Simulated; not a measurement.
# AgBr2Ti, r2SCAN: a self-consistent calculation at fixed positions

Program: an electronic-structure code (development build), plane waves with its own PAW datasets. The cell is a known structure type with other elements put in, then strained and with its atoms displaced. It was generated, and needn't be a real material.

## Input

Lengths are in Å, energies in eV and positions fractional. Keys for the starting density, mixing and convergence are left out.

```yaml
crystal:
  lattice:
    - [0.047647, 3.423875, 3.36385]
    - [3.324466, 0.036672, 3.374825]
    - [3.332796, 3.44318, 0.028342]
  atoms:
    - { symbol: Ag, position: [0.497978, 0.471006, 0.500166] }
    - { symbol: Br, position: [0.74565, 0.730037, 0.775134] }
    - { symbol: Br, position: [0.984069, 0.013324, 0.99417] }
    - { symbol: Ti, position: [0.248937, 0.268355, 0.252628] }
kpoints:
  mp_grid: { grid: [5, 5, 5], shift: [0.5, 0.5, 0.5] }
magnetization:
  spin_polarized: false
scf:
  occupations: { method: cold, width: 0.0231 }
  lower_state_search: "off"
hamiltonian:
  pseudopotentials: { kind: paw }
  xc: r2scan
basis:
  ecutwfc: 500
```

## Result

- Free energy: -15692.2391 eV per cell, -3923.0598 eV per atom (its zero depends on the PAW datasets)
- Energy extrapolated to zero smearing: -15692.2392 eV per cell
- Valence electrons: 45
- k-points at the start of the run: 63
- Spin: not polarised

Electrons near each atom are the smooth valence density's integral over a sphere (radii in Å: Ag 1.40, Br 1.40, Ti 1.40). The spheres may overlap, only waves up to 11 Å⁻¹ are summed, and the values aren't ionic charges.

| Atom | Electrons |
|---|---|
| Ag 1 | 18.13 |
| Br 2 | 6.23 |
| Br 3 | 6.24 |
| Ti 4 | 10.53 |

Long-wave Fourier components of the smooth valence density, as its integral over the cell times exp(-iG·r), in electrons:

| h k l | d, Å | Re | Im |
|---|---|---|---|
| 1 1 1 | 3.920 | -9.30 | 1.74 |
| 0 0 1 | 3.876 | -10.1 | -4.32 |
| 0 1 0 | 3.864 | -11.9 | -7.41 |
| 1 0 0 | 3.846 | -10.7 | -4.21 |
| 1 0 1 | 3.415 | 5.82 | 1.17 |
| 1 1 0 | 3.355 | 5.61 | 3.06 |
| 0 1 1 | 3.304 | 5.58 | 3.42 |
| 2 1 1 | 2.399 | 19.4 | 1.71 |
| 1 1 2 | 2.395 | 19.4 | 1.02 |
| 0 1 -1 | 2.387 | 19.3 | 1.56 |
| 1 2 1 | 2.368 | 18.5 | 2.50 |
| 1 -1 0 | 2.355 | 19.0 | -0.87 |
| 1 0 -1 | 2.341 | 19.0 | 0.66 |
| 2 1 2 | 2.064 | -8.22 | -5.69 |

This state isn't known to be the ground state.
